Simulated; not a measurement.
# O2F4Sn4, r2SCAN0: a self-consistent calculation at fixed positions

Program: an electronic-structure code (development build), plane waves with its own PAW datasets. The cell is strained, with displaced atoms. It was generated, and needn't be a real material.

## Input

Lengths are in Å, energies in eV and positions fractional. Keys for the starting density, mixing and convergence are left out.

```yaml
crystal:
  lattice:
    - [4.577856, 4.00901, 0.0358]
    - [4.578827, -4.010128, 0.061632]
    - [0.634262, 0.015991, -5.084537]
  atoms:
    - { symbol: O, position: [0.386402, 0.375954, 0.719409] }
    - { symbol: O, position: [0.627986, 0.618986, 0.302806] }
    - { symbol: F, position: [0.830916, 0.505985, 0.792778] }
    - { symbol: F, position: [0.522012, 0.167318, 0.169174] }
    - { symbol: F, position: [0.120231, 0.508117, 0.1943] }
    - { symbol: F, position: [0.485671, 0.853197, 0.777469] }
    - { symbol: Sn, position: [0.296793, 0.705745, 0.488947] }
    - { symbol: Sn, position: [0.749556, 0.31796, 0.494972] }
    - { symbol: Sn, position: [0.219162, 0.208839, 0.962817] }
    - { symbol: Sn, position: [0.793414, 0.784409, 0.00539] }
kpoints:
  mp_grid: { grid: [2, 2, 3], shift: [0, 0, 0] }
magnetization:
  spin_polarized: false
scf:
  occupations: { method: fermi_dirac, width: 0.026 }
hamiltonian:
  pseudopotentials: { kind: paw }
  xc: r2scan0
basis:
  ecutwfc: 500
```

## Result

The hybrid ran on the mesh above. Its free energy and density were then corrected to a 3×3×4 mesh, by adding the change that an r2SCAN run showed between the two meshes.

- Free energy: -28529.4605 eV per cell, -2852.9460 eV per atom (its zero depends on the PAW datasets)
- Valence electrons: 96
- k-points at the start of the run: 8
- Spin: not polarised

Electrons near each atom are the smooth valence density's integral over a sphere (radii in Å: O 0.95, F 0.96, Sn 1.40). The spheres may overlap, only waves up to 11 Å⁻¹ are summed, and the values aren't ionic charges.

| Atom | Electrons |
|---|---|
| O 1 | 5.78 |
| O 2 | 5.79 |
| F 3 | 6.81 |
| F 4 | 6.73 |
| F 5 | 6.75 |
| F 6 | 6.75 |
| Sn 7 | 12.00 |
| Sn 8 | 12.07 |
| Sn 9 | 12.39 |
| Sn 10 | 12.18 |

Long-wave Fourier components of the smooth valence density, as the integral over the cell of the density times exp(-iG·r), in electrons:

| h k l | d, Å | Re | Im |
|---|---|---|---|
| 0 1 0 | 6.019 | -16.5 | 0.61 |
| 1 0 0 | 6.013 | -11.3 | 2.17 |
| 0 0 1 | 5.091 | 5.17 | 2.12 |
| 1 1 0 | 4.549 | -11.3 | -4.38 |
| 1 0 1 | 4.048 | 8.89 | -2.60 |
| 0 1 1 | 4.029 | 12.0 | -0.57 |
| 1 -1 0 | 4.010 | -2.42 | -2.41 |
| 0 1 -1 | 3.759 | 11.0 | -3.77 |
| 1 0 -1 | 3.741 | 6.18 | 1.31 |
| 1 1 1 | 3.601 | -27.5 | 4.42 |
| 1 1 -1 | 3.216 | -44.5 | 8.83 |
| 1 -1 1 | 3.160 | 25.2 | 0.02 |
| 1 -1 -1 | 3.140 | 23.9 | -6.90 |
| 0 2 0 | 3.009 | -19.5 | 0.76 |

This state isn't known to be the ground state.
